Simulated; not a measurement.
# Pr4Au2P4O2, PBE: a self-consistent calculation at fixed positions

Program: an electronic-structure code (development build), plane waves with its own PAW datasets. The cell is strained, with displaced atoms. It was generated, and needn't be a real material.

## Input

Lengths are in Å, energies in eV and positions fractional. Keys for the starting density, mixing and convergence are left out.

```yaml
crystal:
  lattice:
    - [0.012397, 4.444435, -0.081744]
    - [7.957709, -2.200173, -0.021879]
    - [-1.010616, 2.364398, -7.481255]
  atoms:
    - { symbol: Pr, position: [0.087447, 0.960165, 0.705899] }
    - { symbol: Pr, position: [0.893796, 0.01704, 0.295363] }
    - { symbol: Pr, position: [0.178905, 0.60184, 0.215568] }
    - { symbol: Pr, position: [0.845248, 0.383722, 0.723493] }
    - { symbol: Au, position: [0.423189, 0.663613, 0.873154] }
    - { symbol: Au, position: [0.576332, 0.292139, 0.127655] }
    - { symbol: P, position: [0.149022, 0.286877, 0.981262] }
    - { symbol: P, position: [0.881196, 0.743392, 0.042644] }
    - { symbol: P, position: [0.541012, 0.645099, 0.540866] }
    - { symbol: P, position: [0.432534, 0.368755, 0.472166] }
    - { symbol: O, position: [0.292418, 0.908286, 0.369838] }
    - { symbol: O, position: [0.729783, 0.058835, 0.64196] }
kpoints:
  mp_grid: { grid: [5, 3, 3], shift: [0.5, 0.0, 0.0] }
magnetization:
  spin_polarized: false
scf:
  occupations: { method: fermi_dirac }
  lower_state_search: "off"
hamiltonian:
  pseudopotentials: { kind: paw }
  xc: pbe
basis:
  ecutwfc: 420
```

## Result

- Free energy: -58205.4851 eV per cell, -4850.4571 eV per atom (its zero depends on the PAW datasets)
- Energy extrapolated to zero smearing: -58204.5891 eV per cell
- Valence electrons: 122
- k-points at the start of the run: 23
- Spin: not polarised

Electrons near each atom are the smooth valence density's integral over a sphere (radii in Å: Pr 1.40, Au 1.40, P 1.39, O 0.95). The spheres may overlap, only waves up to 11 Å⁻¹ are summed, and the values aren't ionic charges.

| Atom | Electrons |
|---|---|
| Pr 1 | 10.37 |
| Pr 2 | 10.35 |
| Pr 3 | 10.48 |
| Pr 4 | 10.39 |
| Au 5 | 18.01 |
| Au 6 | 17.93 |
| P 7 | 4.60 |
| P 8 | 4.62 |
| P 9 | 4.56 |
| P 10 | 4.63 |
| O 11 | 5.57 |
| O 12 | 5.61 |

Long-wave Fourier components of the smooth valence density, as its integral over the cell times exp(-iG·r), in electrons:

| h k l | d, Å | Re | Im |
|---|---|---|---|
| 0 1 0 | 7.899 | -5.60 | 0.33 |
| 0 0 1 | 7.444 | 11.3 | 0.03 |
| 0 1 -1 | 5.800 | -9.15 | 2.16 |
| 0 1 1 | 5.102 | -25.3 | -2.44 |
| 1 -1 1 | 4.179 | -13.8 | 3.11 |
| 1 0 1 | 4.122 | -13.4 | -1.21 |
| 1 0 0 | 4.118 | -8.34 | -0.62 |
| 1 -1 0 | 4.025 | -3.29 | 3.67 |
| 0 2 0 | 3.949 | -2.05 | -0.65 |
| 0 0 2 | 3.722 | -18.2 | -6.44 |
| 0 2 -1 | 3.689 | -25.6 | -10.8 |
| 0 1 -2 | 3.546 | 17.7 | -0.63 |
| 1 -2 1 | 3.376 | 34.7 | -7.71 |
| 1 1 0 | 3.366 | 33.9 | 5.19 |

This state isn't known to be the ground state.
